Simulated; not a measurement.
# Nd2Bi4O8Br2, PBE: a self-consistent calculation at fixed positions

Program: an electronic-structure code (development build), plane waves with its own PAW datasets. The cell is a slab in vacuum. It was generated, and needn't be a real material.

## Input

Lengths are in Å, energies in eV and positions fractional. Keys for the starting density, mixing and convergence are left out.

```yaml
crystal:
  lattice:
    - [3.925258, 0.0, 0.0]
    - [-0.16422, 9.98794, 0.0]
    - [0.0, 0.0, 18.690641]
  atoms:
    - { symbol: Nd, position: [0.991355, 0.072671, 0.114025] }
    - { symbol: Nd, position: [0.980976, 0.213673, 0.306339] }
    - { symbol: Bi, position: [0.462578, 0.393674, 0.154841] }
    - { symbol: Bi, position: [0.479768, 0.517185, 0.352518] }
    - { symbol: Bi, position: [0.5427, 0.786897, 0.065577] }
    - { symbol: Bi, position: [0.485275, 0.911829, 0.270082] }
    - { symbol: O, position: [0.511467, 0.221729, 0.078527] }
    - { symbol: O, position: [0.478389, 0.350802, 0.277792] }
    - { symbol: O, position: [0.99974, 0.292676, 0.179939] }
    - { symbol: O, position: [0.019769, 0.427298, 0.366243] }
    - { symbol: O, position: [0.500036, 0.95045, 0.135668] }
    - { symbol: O, position: [0.459861, 0.070471, 0.336479] }
    - { symbol: O, position: [0.016856, 0.865358, 0.040772] }
    - { symbol: O, position: [0.001949, 0.010633, 0.23264] }
    - { symbol: Br, position: [0.994882, 0.504219, 0.010519] }
    - { symbol: Br, position: [0.982241, 0.642224, 0.211107] }
kpoints:
  mp_grid: { grid: [5, 2, 1], shift: [0.0, 0.0, 0.0] }
magnetization:
  spin_polarized: false
scf:
  occupations: { method: fermi_dirac }
  lower_state_search: "off"
hamiltonian:
  pseudopotentials: { kind: paw }
  xc: pbe
basis:
  ecutwfc: 420
```

## Result

- Free energy: -74356.8309 eV per cell, -4647.3019 eV per atom (its zero depends on the PAW datasets)
- Energy extrapolated to zero smearing: -74356.2009 eV per cell
- Valence electrons: 150
- k-points at the start of the run: 6
- Spin: not polarised

Electrons near each atom are the smooth valence density's integral over a sphere (radii in Å: Nd 1.40, Bi 1.40, O 0.95, Br 1.40). The spheres may overlap, only waves up to 11 Å⁻¹ are summed, and the values aren't ionic charges.

| Atom | Electrons |
|---|---|
| Nd 1 | 11.50 |
| Nd 2 | 11.48 |
| Bi 3 | 12.70 |
| Bi 4 | 12.84 |
| Bi 5 | 12.80 |
| Bi 6 | 12.79 |
| O 7 | 5.52 |
| O 8 | 5.66 |
| O 9 | 5.66 |
| O 10 | 5.68 |
| O 11 | 5.70 |
| O 12 | 5.66 |
| O 13 | 5.66 |
| O 14 | 5.67 |
| Br 15 | 5.97 |
| Br 16 | 6.04 |

Long-wave Fourier components of the smooth valence density, as its integral over the cell times exp(-iG·r), in electrons:

| h k l | d, Å | Re | Im |
|---|---|---|---|
| 0 0 1 | 18.691 | 35.4 | -109 |
| 0 1 0 | 9.988 | 5.33 | -14.9 |
| 0 0 2 | 9.345 | -30.8 | -20.8 |
| 0 1 1 | 8.809 | -4.99 | 2.60 |
| 0 1 -1 | 8.809 | 31.3 | 14.8 |
| 0 1 2 | 6.824 | -0.41 | 0.06 |
| 0 1 -2 | 6.824 | -9.06 | 36.7 |
| 0 0 3 | 6.230 | 19.4 | -12.7 |
| 0 1 3 | 5.286 | -2.11 | 7.72 |
| 0 1 -3 | 5.286 | -10.6 | 2.09 |
| 0 2 0 | 4.994 | 14.4 | 20.2 |
| 0 2 1 | 4.825 | 4.34 | -2.32 |
| 0 2 -1 | 4.825 | -24.1 | 22.6 |
| 0 0 4 | 4.673 | -13.8 | -33.9 |

This state isn't known to be the ground state.
